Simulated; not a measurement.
# Ge3Ag2SDy3, r2SCAN: a self-consistent calculation at fixed positions

Program: an electronic-structure code (development build), plane waves with its own PAW datasets. The cell is a crystal's, with a point defect. It was generated, and needn't be a real material.

## Input

Lengths are in Å, energies in eV and positions fractional. Keys for the starting density, mixing and convergence are left out.

```yaml
crystal:
  lattice:
    - [3.701531, 5.965465, -0.112955]
    - [-3.666086, 5.945, 0.070372]
    - [-0.108258, -0.014518, 4.094349]
  atoms:
    - { symbol: Ge, position: [0.01686, 0.985036, 0.944161] }
    - { symbol: Ag, position: [0.262105, 0.777205, 0.565277] }
    - { symbol: Ag, position: [0.719242, 0.984879, 0.54018] }
    - { symbol: S, position: [0.00229, 0.215221, 0.48121] }
    - { symbol: Dy, position: [0.573214, 0.462509, 0.010342] }
    - { symbol: Dy, position: [0.442094, 0.973167, 0.012696] }
    - { symbol: Dy, position: [0.993823, 0.582195, 0.043378] }
    - { symbol: Ge, position: [0.314823, 0.31329, 0.51443] }
    - { symbol: Ge, position: [0.670146, 0.640564, 0.564905] }
kpoints:
  mp_grid: { grid: [3, 3, 5], shift: [0.0, 0.5, 0.5] }
magnetization:
  spin_polarized: false
scf:
  occupations: { method: fermi_dirac }
  lower_state_search: standard
hamiltonian:
  pseudopotentials: { kind: paw }
  xc: r2scan
total_charge: -2
basis:
  ecutwfc: 500
```

## Result

- Free energy: -60835.9154 eV per cell, -6759.5462 eV per atom (its zero depends on the PAW datasets)
- Energy extrapolated to zero smearing: -60835.4482 eV per cell
- Valence electrons: 148
- k-points at the start of the run: 23
- Spin: not polarised

Electrons near each atom are the smooth valence density's integral over a sphere (radii in Å: Ge 1.40, Ag 1.40, S 1.32, Dy 1.40). The spheres may overlap, only waves up to 11 Å⁻¹ are summed, and the values aren't ionic charges.

| Atom | Electrons |
|---|---|
| Ge 1 | 13.29 |
| Ag 2 | 18.47 |
| Ag 3 | 18.39 |
| S 4 | 5.41 |
| Dy 5 | 18.17 |
| Dy 6 | 18.15 |
| Dy 7 | 18.06 |
| Ge 8 | 13.19 |
| Ge 9 | 13.57 |

Long-wave Fourier components of the smooth valence density, as its integral over the cell times exp(-iG·r), in electrons:

| h k l | d, Å | Re | Im |
|---|---|---|---|
| 1 0 0 | 6.277 | -12.9 | 0.05 |
| 0 1 0 | 6.246 | 5.56 | 20.6 |
| 1 1 0 | 5.955 | -1.77 | -0.12 |
| 0 0 1 | 4.090 | 1.62 | 12.5 |
| 1 -1 0 | 3.680 | 2.00 | -7.59 |
| 1 0 -1 | 3.504 | 7.10 | 3.63 |
| 2 1 0 | 3.502 | 0.12 | 6.66 |
| 1 2 0 | 3.486 | 10.9 | 11.4 |
| 0 1 1 | 3.486 | -14.8 | 6.13 |
| 1 1 -1 | 3.382 | -0.65 | -18.2 |
| 0 1 -1 | 3.361 | -0.53 | -9.61 |
| 1 1 1 | 3.361 | 3.10 | -0.30 |
| 1 0 1 | 3.355 | 6.75 | -0.86 |
| 2 0 0 | 3.138 | 5.99 | -7.03 |

This state isn't known to be the ground state.
